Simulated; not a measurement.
# Cr6Er4V4, PBE: a self-consistent calculation at fixed positions

Program: an electronic-structure code (development build), plane waves with its own PAW datasets. The cell is disordered. It was generated, and needn't be a real material.

## Input

Lengths are in Å, energies in eV and positions fractional. Keys for the starting density, mixing and convergence are left out.

```yaml
crystal:
  lattice:
    - [5.272793, 0.264792, -0.257518]
    - [-0.100767, 7.840404, -0.628532]
    - [0.858334, -1.241009, 6.479285]
  atoms:
    - { symbol: Cr, position: [0.678805, 0.505466, 0.308812] }
    - { symbol: Cr, position: [0.502462, 0.791394, 0.548043] }
    - { symbol: Cr, position: [0.732485, 0.917095, 0.291058] }
    - { symbol: Cr, position: [0.227703, 0.541779, 0.449875] }
    - { symbol: Er, position: [0.45777, 0.23042, 0.483938] }
    - { symbol: Er, position: [0.300506, 0.398513, 0.981638] }
    - { symbol: Er, position: [0.764697, 0.142089, 0.818074] }
    - { symbol: Er, position: [0.989634, 0.200793, 0.238251] }
    - { symbol: V, position: [0.67604, 0.647225, 0.994401] }
    - { symbol: V, position: [0.137673, 0.762375, 0.068219] }
    - { symbol: V, position: [0.870713, 0.427254, 0.645135] }
    - { symbol: V, position: [0.268889, 0.023091, 0.854908] }
    - { symbol: Cr, position: [0.113448, 0.976522, 0.486931] }
    - { symbol: Cr, position: [0.903004, 0.772605, 0.71432] }
kpoints:
  mp_grid: { grid: [4, 3, 3], shift: [0.0, 0.5, 0.5] }
magnetization:
  spin_polarized: false
scf:
  occupations: { method: fermi_dirac }
  lower_state_search: "off"
hamiltonian:
  pseudopotentials: { kind: paw }
  xc: pbe
basis:
  ecutwfc: 420
```

## Result

- Free energy: -80247.2955 eV per cell, -5731.9497 eV per atom (its zero depends on the PAW datasets)
- Energy extrapolated to zero smearing: -80246.1703 eV per cell
- Valence electrons: 224
- k-points at the start of the run: 19
- Spin: not polarised

Electrons near each atom are the smooth valence density's integral over a sphere (radii in Å: Cr 1.40, Er 1.40, V 1.40). The spheres may overlap, only waves up to 11 Å⁻¹ are summed, and the values aren't ionic charges.

| Atom | Electrons |
|---|---|
| Cr 1 | 13.34 |
| Cr 2 | 13.46 |
| Cr 3 | 13.40 |
| Cr 4 | 13.35 |
| Er 5 | 20.30 |
| Er 6 | 20.20 |
| Er 7 | 20.29 |
| Er 8 | 20.37 |
| V 9 | 12.13 |
| V 10 | 11.93 |
| V 11 | 12.15 |
| V 12 | 12.16 |
| Cr 13 | 13.42 |
| Cr 14 | 13.33 |

Long-wave Fourier components of the smooth valence density, as its integral over the cell times exp(-iG·r), in electrons:

| h k l | d, Å | Re | Im |
|---|---|---|---|
| 0 1 0 | 7.569 | 3.69 | -15.2 |
| 0 0 1 | 6.390 | -15.7 | -0.40 |
| 0 1 -1 | 5.697 | -4.06 | -9.17 |
| 1 0 0 | 5.262 | 7.15 | 5.89 |
| 1 1 0 | 4.453 | 7.63 | 6.58 |
| 0 1 1 | 4.341 | -10.6 | 9.54 |
| 1 0 1 | 4.245 | 5.85 | -6.34 |
| 1 -1 0 | 4.199 | 19.6 | 3.92 |
| 1 -1 1 | 3.924 | 28.8 | -7.75 |
| 1 0 -1 | 3.901 | 14.7 | -0.47 |
| 1 1 -1 | 3.810 | 14.8 | 9.93 |
| 0 2 0 | 3.785 | -9.20 | -2.27 |
| 0 2 -1 | 3.726 | -6.49 | -4.29 |
| 1 1 1 | 3.515 | -6.81 | -1.44 |

This state isn't known to be the ground state.
